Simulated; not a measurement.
# Pb2O6Y4, PBE: a self-consistent calculation at fixed positions

Program: an electronic-structure code (development build), plane waves with its own PAW datasets. The cell is a known structure type with other elements put in, then strained and with its atoms displaced. It was generated, and needn't be a real material.

## Input

Lengths are in Å, energies in eV and positions fractional. Keys for the starting density, mixing and convergence are left out.

```yaml
crystal:
  lattice:
    - [5.113255, 3.575715, -0.016081]
    - [5.008374, -3.424034, 0.031795]
    - [-0.008715, 0.038402, -5.747414]
  atoms:
    - { symbol: Pb, position: [0.098301, 0.911475, 0.759209] }
    - { symbol: Pb, position: [0.899076, 0.097203, 0.254946] }
    - { symbol: O, position: [0.120971, 0.113838, 0.993086] }
    - { symbol: O, position: [0.894466, 0.881836, 0.496106] }
    - { symbol: O, position: [0.868127, 0.879148, 0.965811] }
    - { symbol: O, position: [0.124833, 0.12972, 0.503929] }
    - { symbol: O, position: [0.382976, 0.615459, 0.80508] }
    - { symbol: O, position: [0.607554, 0.374228, 0.325415] }
    - { symbol: "Y", position: [0.486394, 0.214121, 0.737674] }
    - { symbol: "Y", position: [0.514187, 0.798748, 0.257881] }
    - { symbol: "Y", position: [0.807404, 0.538154, 0.727261] }
    - { symbol: "Y", position: [0.22014, 0.477324, 0.240311] }
kpoints:
  mp_grid: { grid: [3, 3, 3], shift: [0.5, 0.5, 0.5] }
magnetization:
  spin_polarized: false
scf:
  occupations: { method: fermi_dirac }
  lower_state_search: "off"
hamiltonian:
  pseudopotentials: { kind: paw }
  xc: pbe
basis:
  ecutwfc: 420
```

## Result

- Free energy: -42604.5793 eV per cell, -3550.3816 eV per atom (its zero depends on the PAW datasets)
- Energy extrapolated to zero smearing: -42604.3960 eV per cell
- Valence electrons: 108
- k-points at the start of the run: 14
- Spin: not polarised

Electrons near each atom are the smooth valence density's integral over a sphere (radii in Å: Pb 1.40, O 0.95, Y 1.40). The spheres may overlap, only waves up to 11 Å⁻¹ are summed, and the values aren't ionic charges.

| Atom | Electrons |
|---|---|
| Pb 1 | 13.13 |
| Pb 2 | 12.75 |
| O 3 | 5.81 |
| O 4 | 5.79 |
| O 5 | 5.75 |
| O 6 | 5.72 |
| O 7 | 5.62 |
| O 8 | 5.65 |
| Y 9 | 8.86 |
| Y 10 | 8.86 |
| Y 11 | 8.84 |
| Y 12 | 8.89 |

Long-wave Fourier components of the smooth valence density, as its integral over the cell times exp(-iG·r), in electrons:

| h k l | d, Å | Re | Im |
|---|---|---|---|
| 1 0 0 | 5.837 | 13.7 | -0.70 |
| 0 0 1 | 5.747 | -2.28 | 1.58 |
| 0 1 0 | 5.676 | 14.7 | -0.23 |
| 1 1 0 | 5.059 | 21.0 | 1.40 |
| 1 0 1 | 4.115 | 5.58 | -1.73 |
| 1 0 -1 | 4.076 | -3.92 | -5.90 |
| 0 1 -1 | 4.065 | 7.78 | 2.96 |
| 0 1 1 | 4.013 | -5.59 | 3.89 |
| 1 1 -1 | 3.804 | 0.20 | 1.54 |
| 1 1 1 | 3.791 | 0.02 | -0.16 |
| 1 -1 0 | 3.498 | 23.3 | 0.08 |
| 2 1 0 | 3.075 | 5.46 | -2.52 |
| 1 -1 1 | 3.006 | 26.5 | 6.21 |
| 1 2 0 | 3.003 | 9.88 | -2.71 |

This state isn't known to be the ground state.
